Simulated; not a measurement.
# F6K3Y, r2SCAN: a self-consistent calculation at fixed positions

Program: an electronic-structure code (development build), plane waves with its own PAW datasets. The cell is a known structure type with other elements put in, then strained and with its atoms displaced. It was generated, and needn't be a real material.

## Input

Lengths are in Å, energies in eV and positions fractional. Keys for the starting density, mixing and convergence are left out.

```yaml
crystal:
  lattice:
    - [-0.004027, 4.729294, 4.72926]
    - [4.726437, -0.00111, 4.726342]
    - [4.726532, 4.726472, -0.001206]
  atoms:
    - { symbol: F, position: [0.777999, 0.228414, 0.225573] }
    - { symbol: F, position: [0.229726, 0.765856, 0.227729] }
    - { symbol: F, position: [0.236731, 0.768299, 0.771976] }
    - { symbol: F, position: [0.778255, 0.22297, 0.774494] }
    - { symbol: F, position: [0.234287, 0.235663, 0.764979] }
    - { symbol: F, position: [0.766893, 0.779255, 0.229956] }
    - { symbol: K, position: [0.497722, 0.500834, 0.502502] }
    - { symbol: "Y", position: [0.000489, 0.001239, 0.002508] }
    - { symbol: K, position: [0.253314, 0.258345, 0.247422] }
    - { symbol: K, position: [0.757807, 0.747327, 0.749525] }
kpoints:
  mp_grid: { grid: [4, 4, 4], shift: [0.5, 0.0, 0.0] }
magnetization:
  spin_polarized: false
scf:
  occupations: { method: fermi_dirac }
  lower_state_search: "off"
hamiltonian:
  pseudopotentials: { kind: paw }
  xc: r2scan
basis:
  ecutwfc: 500
```

## Result

- Free energy: -13363.1900 eV per cell, -1336.3190 eV per atom (its zero depends on the PAW datasets)
- Energy extrapolated to zero smearing: -13363.1900 eV per cell
- Valence electrons: 80
- k-points at the start of the run: 32
- Spin: not polarised

Electrons near each atom are the smooth valence density's integral over a sphere (radii in Å: F 0.96, K 1.40, Y 1.40). The spheres may overlap, only waves up to 11 Å⁻¹ are summed, and the values aren't ionic charges.

| Atom | Electrons |
|---|---|
| F 1 | 6.74 |
| F 2 | 6.74 |
| F 3 | 6.73 |
| F 4 | 6.74 |
| F 5 | 6.73 |
| F 6 | 6.73 |
| K 7 | 7.89 |
| Y 8 | 9.10 |
| K 9 | 7.76 |
| K 10 | 7.76 |

Long-wave Fourier components of the smooth valence density, as its integral over the cell times exp(-iG·r), in electrons:

| h k l | d, Å | Re | Im |
|---|---|---|---|
| 1 0 0 | 5.464 | 6.26 | -0.29 |
| 0 0 1 | 5.459 | 6.40 | 0.03 |
| 0 1 0 | 5.459 | 5.73 | -0.02 |
| 1 1 1 | 5.457 | 6.94 | -0.28 |
| 0 1 1 | 4.729 | 14.6 | -0.47 |
| 1 0 1 | 4.728 | 14.7 | 0.24 |
| 1 1 0 | 4.728 | 14.5 | 0.99 |
| 1 0 -1 | 3.345 | 11.4 | 0.37 |
| 1 -1 0 | 3.345 | 11.5 | 1.79 |
| 2 1 1 | 3.344 | 11.5 | -1.19 |
| 0 1 -1 | 3.343 | 11.5 | 0.07 |
| 1 1 2 | 3.342 | 11.7 | -0.69 |
| 1 2 1 | 3.342 | 11.5 | 0.65 |
| 1 -1 -1 | 2.853 | -2.16 | 0.17 |

This state isn't known to be the ground state.
